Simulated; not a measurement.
# CsSnF6, r2SCAN: a self-consistent calculation at fixed positions

Program: an electronic-structure code (development build), plane waves with its own PAW datasets. The cell is a known structure type with other elements put in, then strained and with its atoms displaced. It was generated, and needn't be a real material.

## Input

Lengths are in Å, energies in eV and positions fractional. Keys for the starting density, mixing and convergence are left out.

```yaml
crystal:
  lattice:
    - [4.052335, 2.363522, 2.844424]
    - [-3.964632, 2.384108, 2.701497]
    - [0.06168, -4.666394, 2.705649]
  atoms:
    - { symbol: Cs, position: [0.505467, 0.505574, 0.541566] }
    - { symbol: Sn, position: [0.002685, 0.00649, 0.994128] }
    - { symbol: F, position: [0.177573, 0.283507, 0.905412] }
    - { symbol: F, position: [0.914842, 0.191965, 0.279861] }
    - { symbol: F, position: [0.289774, 0.921158, 0.2126] }
    - { symbol: F, position: [0.785098, 0.729832, 0.0871] }
    - { symbol: F, position: [0.077787, 0.821142, 0.732163] }
    - { symbol: F, position: [0.675918, 0.081571, 0.80219] }
kpoints:
  mp_grid: { grid: [4, 4, 4], shift: [0.5, 0.0, 0.0] }
magnetization:
  spin_polarized: false
scf:
  occupations: { method: fermi_dirac }
  lower_state_search: "off"
hamiltonian:
  pseudopotentials: { kind: paw }
  xc: r2scan
basis:
  ecutwfc: 500
```

## Result

- Free energy: -16583.7776 eV per cell, -2072.9722 eV per atom (its zero depends on the PAW datasets)
- Energy extrapolated to zero smearing: -16583.6305 eV per cell
- Valence electrons: 65
- k-points at the start of the run: 32
- Spin: not polarised

Electrons near each atom are the smooth valence density's integral over a sphere (radii in Å: Cs 1.40, Sn 1.40, F 0.96). The spheres may overlap, only waves up to 11 Å⁻¹ are summed, and the values aren't ionic charges.

| Atom | Electrons |
|---|---|
| Cs 1 | 6.67 |
| Sn 2 | 13.84 |
| F 3 | 6.77 |
| F 4 | 6.75 |
| F 5 | 6.66 |
| F 6 | 6.67 |
| F 7 | 6.87 |
| F 8 | 6.63 |

Long-wave Fourier components of the smooth valence density, as its integral over the cell times exp(-iG·r), in electrons:

| h k l | d, Å | Re | Im |
|---|---|---|---|
| 1 0 0 | 5.423 | 16.2 | 0.28 |
| 0 0 1 | 5.303 | 17.9 | 2.13 |
| 0 1 0 | 5.272 | 19.4 | -0.46 |
| 0 1 -1 | 4.059 | 13.8 | 0.69 |
| 1 0 -1 | 4.040 | 13.6 | 1.29 |
| 1 -1 0 | 4.006 | 14.4 | 0.77 |
| 1 1 0 | 3.588 | 12.6 | -1.68 |
| 1 0 1 | 3.584 | 14.6 | -0.47 |
| 0 1 1 | 3.484 | 14.1 | -0.85 |
| 1 1 -1 | 3.260 | 11.2 | -0.26 |
| 1 -1 1 | 3.240 | 12.3 | 2.07 |
| 1 -1 -1 | 3.155 | 9.98 | 0.19 |
| 1 1 1 | 2.749 | -19.4 | -0.21 |
| 2 0 0 | 2.712 | -0.28 | -3.76 |

This state isn't known to be the ground state.
